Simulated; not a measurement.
# NaScTe2, a composed functional: a self-consistent calculation at fixed positions

Program: an electronic-structure code (development build), plane waves with its own PAW datasets. The cell is strained, with displaced atoms. It was generated, and needn't be a real material.

## Input

Lengths are in Å, energies in eV and positions fractional. Keys for the starting density, mixing and convergence are left out.

```yaml
crystal:
  lattice:
    - [4.135902, -0.00839, -0.03175]
    - [-2.075217, 3.590303, -0.024353]
    - [-2.126865, 1.116915, 7.429376]
  atoms:
    - { symbol: Na, position: [0.981514, 0.950563, 0.044627] }
    - { symbol: Sc, position: [0.558245, 0.526083, 0.484468] }
    - { symbol: Te, position: [0.219059, 0.748636, 0.738504] }
    - { symbol: Te, position: [0.760965, 0.246339, 0.252526] }
kpoints:
  mp_grid: { grid: [5, 5, 3], shift: [0.0, 0.0, 0.0] }
magnetization:
  spin_polarized: false
scf:
  occupations: { method: fermi_dirac }
  lower_state_search: "off"
hamiltonian:
  pseudopotentials: { kind: paw }
  xc:
    exchange: { pbe: { weight: 1.0, kappa: 1.078, mu: 0.2258 } }
    correlation: { pbe: { weight: 1.0, beta: 0.0394 } }
basis:
  ecutwfc: 420
```

## Result

- Free energy: -17648.4081 eV per cell, -4412.1020 eV per atom (its zero depends on the PAW datasets)
- Energy extrapolated to zero smearing: -17648.4053 eV per cell
- Valence electrons: 52
- k-points at the start of the run: 38
- Spin: not polarised

Electrons near each atom are the smooth valence density's integral over a sphere (radii in Å: Na 1.40, Sc 1.40, Te 1.40). The spheres may overlap, only waves up to 11 Å⁻¹ are summed, and the values aren't ionic charges.

| Atom | Electrons |
|---|---|
| Na 1 | 8.37 |
| Sc 2 | 9.41 |
| Te 3 | 14.20 |
| Te 4 | 14.33 |

Long-wave Fourier components of the smooth valence density, as its integral over the cell times exp(-iG·r), in electrons:

| h k l | d, Å | Re | Im |
|---|---|---|---|
| 0 0 1 | 7.425 | -2.95 | -3.26 |
| 0 0 2 | 3.712 | -8.94 | -3.68 |
| 0 1 0 | 3.552 | -0.15 | 3.32 |
| 1 -1 -1 | 3.545 | -1.81 | 2.66 |
| 1 0 0 | 3.517 | 3.22 | 3.58 |
| 1 0 -1 | 3.429 | -8.35 | -1.16 |
| 1 -1 0 | 3.414 | -7.15 | -3.75 |
| 0 1 1 | 3.391 | -7.03 | -1.19 |
| 0 1 -1 | 3.046 | 30.8 | 1.84 |
| 1 -1 -2 | 3.020 | 31.0 | -0.24 |
| 1 0 1 | 2.976 | 30.8 | -1.05 |
| 1 0 -2 | 2.822 | -0.76 | 7.27 |
| 1 -1 1 | 2.792 | 3.10 | -2.04 |
| 0 1 2 | 2.763 | 1.82 | -1.63 |

This state isn't known to be the ground state.
